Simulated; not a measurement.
# Mn2W2O8, PBE +U: a self-consistent calculation at fixed positions

Program: an electronic-structure code (development build), plane waves with its own PAW datasets. The cell matches entry 9013907 of the Crystallography Open Database, at 1.035 times its volume per atom.

## Input

Lengths are in Å, energies in eV and positions fractional. Keys for the starting density, mixing and convergence are left out.

```yaml
crystal:
  lattice:
    - [4.88599244, 0.0, 0.0]
    - [0.0, 5.82707707, 0.0]
    - [-0.10051184, 0.0, 5.05089215]
  atoms:
    - { symbol: Mn, position: [0.5, 0.6856, 0.25], spin: 4.5 }
    - { symbol: Mn, position: [0.5, 0.3144, 0.75], spin: -4.5 }
    - { symbol: W, position: [0.0, 0.18, 0.25], spin: 1.0 }
    - { symbol: W, position: [0.0, 0.82, 0.75], spin: -1.0 }
    - { symbol: O, position: [0.211, 0.102, 0.943] }
    - { symbol: O, position: [0.789, 0.102, 0.557] }
    - { symbol: O, position: [0.789, 0.898, 0.057] }
    - { symbol: O, position: [0.211, 0.898, 0.443] }
    - { symbol: O, position: [0.25, 0.374, 0.393] }
    - { symbol: O, position: [0.75, 0.374, 0.107] }
    - { symbol: O, position: [0.75, 0.626, 0.607] }
    - { symbol: O, position: [0.25, 0.626, 0.893] }
kpoints:
  mp_grid: { grid: [4, 3, 4], shift: [0.5, 0.5, 0.5] }
magnetization:
  spin_polarized: true
scf:
  occupations: { method: fermi_dirac }
hamiltonian:
  pseudopotentials: { kind: paw }
  xc: pbe
  hubbard:
    projectors: all-electron-ortho-atomic
    sites: [{ species: Mn, l: d, u_eff: 1.96 }]
basis:
  ecutwfc: 420
```

## Result

- Free energy: -33109.8714 eV per cell, -2759.1559 eV per atom (its zero depends on the PAW datasets)
- Energy extrapolated to zero smearing: -33109.8714 eV per cell
- Valence electrons: 106
- k-points at the start of the run: 16
- Spin: collinear
- Total spin moment of the cell: about 0.0 μB

Electrons near each atom are the smooth valence density's integral over a sphere (radii in Å: Mn 1.40, W 1.40, O 0.95). The spheres may overlap, only waves up to 11 Å⁻¹ are summed, and the values aren't ionic charges. The spin moments are the program's own, from other spheres that don't overlap.

| Atom | Electrons | Spin moment, μB |
|---|---|---|
| Mn 1 | 13.99 | 4.14 |
| Mn 2 | 13.99 | -4.14 |
| W 3 | 13.45 | -0.02 |
| W 4 | 13.45 | 0.02 |
| O 5 | 5.76 | -0.01 |
| O 6 | 5.76 | -0.01 |
| O 7 | 5.76 | 0.01 |
| O 8 | 5.76 | 0.01 |
| O 9 | 5.76 | 0.00 |
| O 10 | 5.76 | 0.00 |
| O 11 | 5.76 | 0.00 |
| O 12 | 5.76 | 0.00 |

Long-wave Fourier components of the smooth valence density, as its integral over the cell times exp(-iG·r), in electrons:

| h k l | d, Å | Re | Im |
|---|---|---|---|
| 0 1 0 | 5.827 | 1.43 | 0.00 |
| 1 0 0 | 4.885 | 0.81 | 0.00 |
| 0 1 1 | 3.817 | 0.52 | 0.00 |
| 0 1 -1 | 3.817 | -0.52 | 0.00 |
| 1 1 0 | 3.744 | 20.3 | 0.00 |
| 1 -1 0 | 3.744 | 20.3 | 0.00 |
| 1 1 -1 | 3.030 | 31.3 | 0.00 |
| 1 -1 -1 | 3.030 | -31.3 | 0.00 |
| 1 1 1 | 2.986 | -30.5 | 0.00 |
| 1 -1 1 | 2.986 | 30.5 | 0.00 |
| 0 2 0 | 2.913 | -18.1 | 0.00 |
| 0 0 2 | 2.525 | -14.6 | 0.00 |
| 0 2 1 | 2.524 | -7.19 | 0.00 |
| 0 2 -1 | 2.524 | 7.19 | 0.00 |

This state isn't known to be the ground state.
